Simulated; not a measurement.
# Ho2Cr2O8, PBE: a self-consistent calculation at fixed positions

Program: an electronic-structure code (development build), plane waves with its own PAW datasets. The cell is strained, with displaced atoms. It was generated, and needn't be a real material.

## Input

Lengths are in Å, energies in eV and positions fractional. Keys for the starting density, mixing and convergence are left out.

```yaml
crystal:
  lattice:
    - [-3.567822, 3.57863, 3.193278]
    - [3.54545, -3.55244, 3.138]
    - [3.600749, 3.585367, -3.163466]
  atoms:
    - { symbol: Ho, position: [0.006964, 0.998315, 0.995471] }
    - { symbol: Ho, position: [0.752242, 0.250972, 0.489476] }
    - { symbol: Cr, position: [0.496836, 0.496259, 0.001713] }
    - { symbol: Cr, position: [0.252657, 0.753367, 0.50333] }
    - { symbol: O, position: [0.51387, 0.333145, 0.18472] }
    - { symbol: O, position: [0.091431, 0.406244, 0.327404] }
    - { symbol: O, position: [0.139386, 0.320447, 0.826126] }
    - { symbol: O, position: [0.078679, 0.756647, 0.668031] }
    - { symbol: O, position: [0.243405, 0.926361, 0.329379] }
    - { symbol: O, position: [0.677547, 0.488714, 0.822085] }
    - { symbol: O, position: [0.61271, 0.921255, 0.68954] }
    - { symbol: O, position: [0.666788, 0.841245, 0.191153] }
kpoints:
  mp_grid: { grid: [4, 4, 4], shift: [0.0, 0.5, 0.5] }
magnetization:
  spin_polarized: false
scf:
  occupations: { method: fermi_dirac }
  lower_state_search: "off"
hamiltonian:
  pseudopotentials: { kind: paw }
  xc: pbe
basis:
  ecutwfc: 420
```

## Result

- Free energy: -33939.0659 eV per cell, -2828.2555 eV per atom (its zero depends on the PAW datasets)
- Energy extrapolated to zero smearing: -33938.3407 eV per cell
- Valence electrons: 118
- k-points at the start of the run: 32
- Spin: not polarised

Electrons near each atom are the smooth valence density's integral over a sphere (radii in Å: Ho 1.40, Cr 1.40, O 0.95). The spheres may overlap, only waves up to 11 Å⁻¹ are summed, and the values aren't ionic charges.

| Atom | Electrons |
|---|---|
| Ho 1 | 18.96 |
| Ho 2 | 18.96 |
| Cr 3 | 16.23 |
| Cr 4 | 16.54 |
| O 5 | 5.75 |
| O 6 | 5.73 |
| O 7 | 5.70 |
| O 8 | 5.77 |
| O 9 | 5.73 |
| O 10 | 5.67 |
| O 11 | 5.67 |
| O 12 | 5.73 |

Long-wave Fourier components of the smooth valence density, as its integral over the cell times exp(-iG·r), in electrons:

| h k l | d, Å | Re | Im |
|---|---|---|---|
| 0 0 1 | 5.083 | -0.79 | -0.64 |
| 1 -1 0 | 5.036 | 0.38 | -0.86 |
| 1 0 0 | 4.764 | 4.03 | 3.13 |
| 1 0 -1 | 4.756 | 2.83 | -5.59 |
| 0 1 -1 | 4.724 | 4.24 | 1.65 |
| 0 1 0 | 4.722 | 3.55 | -3.72 |
| 1 -1 1 | 3.582 | 57.0 | 0.02 |
| 1 -1 -1 | 3.573 | 57.4 | -1.14 |
| 1 1 -1 | 3.166 | -0.39 | 0.01 |
| 1 0 1 | 2.871 | -2.66 | 3.92 |
| 1 0 -2 | 2.865 | 0.55 | -5.97 |
| 2 -1 0 | 2.861 | -2.98 | 1.77 |
| 0 1 -2 | 2.861 | -5.87 | 1.17 |
| 0 1 1 | 2.859 | -3.76 | -2.44 |

This state isn't known to be the ground state.
